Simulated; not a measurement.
# S2Na, a composed functional: a self-consistent calculation at fixed positions

Program: an electronic-structure code (development build), plane waves with its own PAW datasets. The cell is a known structure type with other elements put in, then strained and with its atoms displaced. It was generated, and needn't be a real material.

## Input

Lengths are in Å, energies in eV and positions fractional. Keys for the starting density, mixing and convergence are left out.

```yaml
crystal:
  lattice:
    - [3.467352, -0.019514, 0.060035]
    - [-1.750575, 3.019671, -0.008402]
    - [-1.632339, 1.057535, 6.106389]
  atoms:
    - { symbol: S, position: [0.255194, 0.656637, 0.720398] }
    - { symbol: S, position: [0.641985, 0.24586, 0.215491] }
    - { symbol: Na, position: [0.027644, 0.049312, 0.997571] }
kpoints:
  mp_grid: { grid: [6, 6, 3], shift: [0.5, 0.0, 0.5] }
magnetization:
  spin_polarized: false
scf:
  occupations: { method: gaussian, width: 0.1584 }
  lower_state_search: "off"
hamiltonian:
  pseudopotentials: { kind: paw }
  xc: { exchange: r2scan, correlation: pbe }
basis:
  ecutwfc: 500
```

## Result

- Free energy: -3296.8486 eV per cell, -1098.9495 eV per atom (its zero depends on the PAW datasets)
- Energy extrapolated to zero smearing: -3296.8127 eV per cell
- Valence electrons: 21
- k-points at the start of the run: 54
- Spin: not polarised

Electrons near each atom are the smooth valence density's integral over a sphere (radii in Å: S 1.32, Na 1.40). The spheres may overlap, only waves up to 11 Å⁻¹ are summed, and the values aren't ionic charges.

| Atom | Electrons |
|---|---|
| S 1 | 4.91 |
| S 2 | 5.03 |
| Na 3 | 8.98 |

Long-wave Fourier components of the smooth valence density, as its integral over the cell times exp(-iG·r), in electrons:

| h k l | d, Å | Re | Im |
|---|---|---|---|
| 0 0 1 | 6.126 | 8.27 | 0.12 |
| 0 0 2 | 3.063 | 1.93 | -1.85 |
| 1 -1 -1 | 2.968 | 9.42 | 0.26 |
| 1 0 0 | 2.967 | 4.83 | -1.71 |
| 0 1 0 | 2.963 | 4.96 | -2.49 |
| 1 -1 0 | 2.888 | 2.72 | 0.82 |
| 0 1 1 | 2.873 | 2.33 | -4.10 |
| 1 0 -1 | 2.811 | 2.17 | -1.74 |
| 1 0 1 | 2.549 | 8.95 | 0.73 |
| 0 1 -1 | 2.501 | 9.00 | -1.62 |
| 1 -1 -2 | 2.497 | 8.68 | -0.41 |
| 1 -1 1 | 2.360 | 4.05 | 0.51 |
| 0 1 2 | 2.345 | 6.11 | -1.24 |
| 1 0 -2 | 2.277 | 6.38 | -1.25 |

This state isn't known to be the ground state.
